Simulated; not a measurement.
# Se4Ti2, r2SCAN: a self-consistent calculation at fixed positions

Program: an electronic-structure code (development build), plane waves with its own PAW datasets. The cell is a known structure type with other elements put in, at an estimated volume. It was generated, and needn't be a real material.

## Input

Lengths are in Å, energies in eV and positions fractional. Keys for the starting density, mixing and convergence are left out.

```yaml
crystal:
  lattice:
    - [-3.283204, 3.283204, 2.86812]
    - [3.283204, -3.283204, 2.86812]
    - [3.283204, 3.283204, -2.86812]
  atoms:
    - { symbol: Se, position: [0.65156, 0.15156, 0.80312] }
    - { symbol: Se, position: [0.15156, 0.34844, 0.5] }
    - { symbol: Se, position: [0.34844, 0.84844, 0.19688] }
    - { symbol: Se, position: [0.84844, 0.65156, 0.5] }
    - { symbol: Ti, position: [0.25, 0.25, 0.0] }
    - { symbol: Ti, position: [0.75, 0.75, 0.0] }
kpoints:
  mp_grid: { grid: [4, 4, 4], shift: [0.0, 0.0, 0.0] }
magnetization:
  spin_polarized: false
scf:
  occupations: { method: gaussian, width: 0.1399 }
  lower_state_search: "off"
hamiltonian:
  pseudopotentials: { kind: paw }
  xc: r2scan
basis:
  ecutwfc: 500
```

## Result

- Free energy: -26925.2378 eV per cell, -4487.5396 eV per atom (its zero depends on the PAW datasets)
- Energy extrapolated to zero smearing: -26925.2120 eV per cell
- Valence electrons: 88
- k-points at the start of the run: 13
- Spin: not polarised

Electrons near each atom are the smooth valence density's integral over a sphere (radii in Å: Se 1.40, Ti 1.40). The spheres may overlap, only waves up to 11 Å⁻¹ are summed, and the values aren't ionic charges.

| Atom | Electrons |
|---|---|
| Se 1 | 14.91 |
| Se 2 | 14.91 |
| Se 3 | 14.91 |
| Se 4 | 14.91 |
| Ti 5 | 10.56 |
| Ti 6 | 10.56 |

Long-wave Fourier components of the smooth valence density, as the integral over the cell of the density times exp(-iG·r), in electrons:

| h k l | d, Å | Re | Im |
|---|---|---|---|
| 0 0 1 | 4.643 | 0.69 | 0.00 |
| 1 -1 0 | 4.643 | 0.69 | 0.00 |
| 1 -1 1 | 3.283 | 0.38 | 0.00 |
| 1 -1 -1 | 3.283 | 0.38 | 0.00 |
| 1 1 -1 | 2.868 | 28.4 | 0.00 |
| 1 0 -2 | 2.614 | 30.4 | 0.00 |
| 1 -2 0 | 2.614 | -30.4 | 0.00 |
| 2 -1 0 | 2.614 | 30.4 | 0.00 |
| 2 -1 -1 | 2.614 | -30.4 | 0.00 |
| 0 1 1 | 2.614 | 30.4 | 0.00 |
| 0 1 -2 | 2.614 | -30.4 | 0.00 |
| 1 0 1 | 2.614 | -30.4 | 0.00 |
| 1 -2 1 | 2.614 | 30.4 | 0.00 |
| 0 2 -1 | 2.440 | -24.3 | 0.00 |

This state isn't known to be the ground state.
